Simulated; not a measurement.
# Na2F2, PBEsol: a self-consistent calculation at fixed positions

Program: an electronic-structure code (development build), plane waves with its own PAW datasets. The cell is strained, with displaced atoms. It was generated, and needn't be a real material.

## Input

Lengths are in Å, energies in eV and positions fractional. Keys for the starting density, mixing and convergence are left out.

```yaml
crystal:
  lattice:
    - [-2.25821, 4.505744, 2.232762]
    - [2.28181, -0.003035, 2.262432]
    - [2.270435, 2.254815, 0.00834]
  atoms:
    - { symbol: Na, position: [0.003795, 0.948241, 0.011112] }
    - { symbol: Na, position: [0.494209, 0.469956, 0.032881] }
    - { symbol: F, position: [0.244263, 0.736751, 0.506019] }
    - { symbol: F, position: [0.764983, 0.223981, 0.482115] }
kpoints:
  mp_grid: { grid: [4, 7, 7], shift: [0.0, 0.0, 0.5] }
magnetization:
  spin_polarized: false
scf:
  occupations: { method: fermi_dirac }
  lower_state_search: "off"
hamiltonian:
  pseudopotentials: { kind: paw }
  xc: pbesol
basis:
  ecutwfc: 420
```

## Result

- Free energy: -4557.7420 eV per cell, -1139.4355 eV per atom (its zero depends on the PAW datasets)
- Energy extrapolated to zero smearing: -4557.7420 eV per cell
- Valence electrons: 32
- k-points at the start of the run: 99
- Spin: not polarised

Electrons near each atom are the smooth valence density's integral over a sphere (radii in Å: Na 1.40, F 0.96). The spheres may overlap, only waves up to 11 Å⁻¹ are summed, and the values aren't ionic charges.

| Atom | Electrons |
|---|---|
| Na 1 | 8.65 |
| Na 2 | 8.53 |
| F 3 | 6.73 |
| F 4 | 6.72 |

Long-wave Fourier components of the smooth valence density, as its integral over the cell times exp(-iG·r), in electrons:

| h k l | d, Å | Re | Im |
|---|---|---|---|
| 1 0 0 | 5.193 | 0.88 | -0.49 |
| 0 1 1 | 2.741 | -1.41 | 1.54 |
| 0 1 0 | 2.727 | 0.20 | 0.90 |
| 1 0 1 | 2.720 | 0.17 | 0.49 |
| 1 -1 0 | 2.619 | 2.08 | -1.57 |
| 1 1 1 | 2.614 | 2.29 | 0.22 |
| 0 0 1 | 2.602 | 2.26 | -2.11 |
| 2 0 0 | 2.596 | 2.45 | 0.74 |
| 1 -1 -1 | 2.270 | 20.2 | -2.98 |
| 2 0 1 | 2.255 | 20.5 | -1.64 |
| 1 1 0 | 2.251 | 20.2 | 3.86 |
| 2 -1 0 | 2.080 | -1.72 | -1.11 |
| 2 1 1 | 2.069 | -0.23 | 0.82 |
| 1 0 -1 | 2.065 | -0.99 | -0.99 |

This state isn't known to be the ground state.
